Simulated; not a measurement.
# Cl6Al2, PBEsol: a self-consistent calculation at fixed positions

Program: an electronic-structure code (development build), plane waves with its own PAW datasets. The cell is a crystal's, with a point defect. It was generated, and needn't be a real material. It carries a charge of +2 e.

## Input

Lengths are in Å, energies in eV and positions fractional. Keys for the starting density, mixing and convergence are left out.

```yaml
crystal:
  lattice:
    - [3.100372, 5.033008, 0.164156]
    - [3.003283, -4.976902, -0.068439]
    - [1.892574, -0.114436, -5.803688]
  atoms:
    - { symbol: Cl, position: [0.358686, 0.066151, 0.230257] }
    - { symbol: Cl, position: [0.895238, 0.54988, 0.777988] }
    - { symbol: Cl, position: [0.632459, 0.976285, 0.73202] }
    - { symbol: Cl, position: [0.076339, 0.430022, 0.199435] }
    - { symbol: Cl, position: [0.194825, 0.214232, 0.798095] }
    - { symbol: Al, position: [0.723896, 0.771819, 0.2377] }
    - { symbol: Al, position: [0.188096, 0.867406, 0.965503] }
    - { symbol: Cl, position: [0.85481, 0.159493, 0.945881] }
kpoints:
  mp_grid: { grid: [4, 4, 3], shift: [0.0, 0.0, 0.0] }
magnetization:
  spin_polarized: false
scf:
  occupations: { method: fermi_dirac, width: 0.0348 }
  lower_state_search: "off"
hamiltonian:
  pseudopotentials: { kind: paw }
  xc: pbesol
total_charge: 2
basis:
  ecutwfc: 420
```

## Result

- Free energy: -7420.7249 eV per cell, -927.5906 eV per atom (its zero depends on the PAW datasets)
- Energy extrapolated to zero smearing: -7420.7123 eV per cell
- Valence electrons: 46
- k-points at the start of the run: 26
- Spin: not polarised

Electrons near each atom are the smooth valence density's integral over a sphere (radii in Å: Cl 1.28, Al 1.40). The spheres may overlap, only waves up to 11 Å⁻¹ are summed, and the values aren't ionic charges.

| Atom | Electrons |
|---|---|
| Cl 1 | 6.08 |
| Cl 2 | 6.16 |
| Cl 3 | 6.14 |
| Cl 4 | 6.05 |
| Cl 5 | 6.41 |
| Al 6 | 1.52 |
| Al 7 | 2.36 |
| Cl 8 | 6.61 |

Long-wave Fourier components of the smooth valence density, as the integral over the cell of the density times exp(-iG·r), in electrons:

| h k l | d, Å | Re | Im |
|---|---|---|---|
| 0 0 1 | 5.828 | 11.7 | 6.03 |
| 1 0 0 | 5.108 | 7.55 | -0.33 |
| 1 -1 0 | 5.000 | -6.47 | 3.47 |
| 0 1 0 | 4.968 | 5.27 | -9.06 |
| 0 1 1 | 4.429 | 1.88 | -3.26 |
| 1 0 1 | 4.389 | -2.61 | 2.52 |
| 1 -1 -1 | 3.883 | 0.96 | 0.99 |
| 1 -1 1 | 3.712 | -3.66 | 4.42 |
| 1 0 -1 | 3.458 | 11.6 | -1.49 |
| 0 1 -1 | 3.353 | 0.76 | -5.54 |
| 1 1 1 | 2.984 | 0.20 | -2.14 |
| 2 -1 0 | 2.934 | -5.09 | -2.22 |
| 1 1 0 | 2.915 | -11.5 | -2.51 |
| 0 0 2 | 2.914 | -12.1 | 1.45 |

This state isn't known to be the ground state.
